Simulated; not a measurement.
# Al4F8Mg2, r2SCAN: a self-consistent calculation at fixed positions

Program: an electronic-structure code (development build), plane waves with its own PAW datasets. The cell is a known structure type with other elements put in, at an estimated volume. It was generated, and needn't be a real material.

## Input

Lengths are in Å, energies in eV and positions fractional. Keys for the starting density, mixing and convergence are left out.

```yaml
crystal:
  lattice:
    - [0.0, 4.177208, 4.177208]
    - [4.177208, 0.0, 4.177208]
    - [4.177208, 4.177208, 0.0]
  atoms:
    - { symbol: Al, position: [0.625, 0.625, 0.625] }
    - { symbol: Al, position: [0.125, 0.625, 0.625] }
    - { symbol: Al, position: [0.625, 0.625, 0.125] }
    - { symbol: Al, position: [0.625, 0.125, 0.625] }
    - { symbol: F, position: [0.361, 0.361, 0.361] }
    - { symbol: F, position: [0.333, 0.889, 0.889] }
    - { symbol: F, position: [0.361, 0.361, 0.917] }
    - { symbol: F, position: [0.889, 0.333, 0.889] }
    - { symbol: F, position: [0.917, 0.361, 0.361] }
    - { symbol: F, position: [0.889, 0.889, 0.889] }
    - { symbol: F, position: [0.361, 0.917, 0.361] }
    - { symbol: F, position: [0.889, 0.889, 0.333] }
    - { symbol: Mg, position: [0.0, 0.0, 0.0] }
    - { symbol: Mg, position: [0.25, 0.25, 0.25] }
kpoints:
  mp_grid: { grid: [4, 4, 4], shift: [0.0, 0.0, 0.0] }
magnetization:
  spin_polarized: false
scf:
  occupations: { method: cold, width: 0.0127 }
  lower_state_search: "off"
hamiltonian:
  pseudopotentials: { kind: paw }
  xc: r2scan
basis:
  ecutwfc: 500
```

## Result

- Free energy: -12486.8575 eV per cell, -891.9184 eV per atom (its zero depends on the PAW datasets)
- Energy extrapolated to zero smearing: -12486.8576 eV per cell
- Valence electrons: 88
- k-points at the start of the run: 8
- Spin: not polarised

Electrons near each atom are the smooth valence density's integral over a sphere (radii in Å: Al 1.40, F 0.96, Mg 1.40). The spheres may overlap, only waves up to 11 Å⁻¹ are summed, and the values aren't ionic charges.

| Atom | Electrons |
|---|---|
| Al 1 | 2.17 |
| Al 2 | 2.17 |
| Al 3 | 2.17 |
| Al 4 | 2.17 |
| F 5 | 6.90 |
| F 6 | 6.90 |
| F 7 | 6.90 |
| F 8 | 6.90 |
| F 9 | 6.90 |
| F 10 | 6.90 |
| F 11 | 6.90 |
| F 12 | 6.90 |
| Mg 13 | 14.35 |
| Mg 14 | 14.35 |

Long-wave Fourier components of the smooth valence density, as its integral over the cell times exp(-iG·r), in electrons:

| h k l | d, Å | Re | Im |
|---|---|---|---|
| 0 0 1 | 4.823 | 10.9 | -10.9 |
| 0 1 0 | 4.823 | 10.9 | -10.9 |
| 1 0 0 | 4.823 | 10.9 | -10.9 |
| 1 1 1 | 4.823 | 10.9 | 10.9 |
| 0 1 -1 | 2.954 | 15.9 | 0.00 |
| 1 0 -1 | 2.954 | 15.9 | 0.00 |
| 1 1 2 | 2.954 | 15.9 | 0.00 |
| 1 2 1 | 2.954 | 15.9 | 0.00 |
| 1 -1 0 | 2.954 | 15.9 | 0.00 |
| 2 1 1 | 2.954 | 15.9 | 0.00 |
| 0 1 2 | 2.519 | 8.10 | 8.10 |
| 0 2 1 | 2.519 | 8.10 | 8.10 |
| 1 0 2 | 2.519 | 8.10 | 8.10 |
| 1 1 -1 | 2.519 | 8.10 | -8.10 |

This state isn't known to be the ground state.
